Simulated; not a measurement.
# In2Co3S2, a composed functional: a self-consistent calculation at fixed positions

Program: an electronic-structure code (development build), plane waves with its own PAW datasets. The cell is a slab in vacuum. It was generated, and needn't be a real material.

## Input

Lengths are in Å, energies in eV and positions fractional. Keys for the starting density, mixing and convergence are left out.

```yaml
crystal:
  lattice:
    - [5.106023, 0.0, 0.0]
    - [-2.612162, 4.730393, 0.0]
    - [0.0, 0.0, 20.13798242]
  atoms:
    - { symbol: In, position: [0.195767, 0.759938, 0.54513997] }
    - { symbol: Co, position: [0.067796, 0.42737, 0.42208796] }
    - { symbol: Co, position: [0.55503, 0.959117, 0.42400331] }
    - { symbol: Co, position: [0.050082, 0.940342, 0.4259797] }
    - { symbol: S, position: [0.890114, 0.105322, 0.50001069] }
    - { symbol: S, position: [0.540413, 0.443644, 0.57791204] }
    - { symbol: In, position: [0.561474, 0.448303, 0.42660553] }
kpoints:
  mp_grid: { grid: [4, 4, 1], shift: [0.0, 0.0, 0.0] }
magnetization:
  spin_polarized: false
scf:
  occupations: { method: fermi_dirac, width: 0.1408 }
  lower_state_search: "off"
hamiltonian:
  pseudopotentials: { kind: paw }
  xc:
    exchange: { pbe: { weight: 1.0, kappa: 1.127, mu: 0.1181 } }
    correlation: pbe
efield:
  axis: 3
  dipole_correction: true
basis:
  ecutwfc: 420
```

## Result

- Free energy: -28046.2738 eV per cell, -4006.6105 eV per atom (its zero depends on the PAW datasets)
- Energy extrapolated to zero smearing: -28045.9794 eV per cell
- Valence electrons: 89
- k-points at the start of the run: 10
- Spin: not polarised

Electrons near each atom are the smooth valence density's integral over a sphere (radii in Å: In 1.40, Co 1.39, S 1.32). The spheres may overlap, only waves up to 11 Å⁻¹ are summed, and the values aren't ionic charges.

| Atom | Electrons |
|---|---|
| In 1 | 11.17 |
| Co 2 | 16.69 |
| Co 3 | 16.70 |
| Co 4 | 16.79 |
| S 5 | 5.52 |
| S 6 | 4.97 |
| In 7 | 11.59 |

Long-wave Fourier components of the smooth valence density, as its integral over the cell times exp(-iG·r), in electrons:

| h k l | d, Å | Re | Im |
|---|---|---|---|
| 0 0 1 | 20.138 | -79.7 | -22.6 |
| 0 0 2 | 10.069 | 54.9 | 38.9 |
| 0 0 3 | 6.713 | -21.8 | -44.8 |
| 0 0 4 | 5.035 | -10.6 | 39.3 |
| 0 1 0 | 4.730 | 5.13 | 5.30 |
| 0 1 1 | 4.605 | -7.46 | -9.21 |
| 0 1 -1 | 4.605 | -2.73 | -1.15 |
| 1 -1 0 | 4.517 | -7.22 | 1.61 |
| 1 0 0 | 4.470 | 6.68 | -7.43 |
| 1 -1 1 | 4.407 | 11.1 | -0.79 |
| 1 -1 -1 | 4.407 | 2.55 | -2.14 |
| 1 0 1 | 4.364 | -5.40 | 3.80 |
| 1 0 -1 | 4.364 | -7.54 | 10.1 |
| 0 1 2 | 4.282 | 9.26 | 11.8 |

This state isn't known to be the ground state.
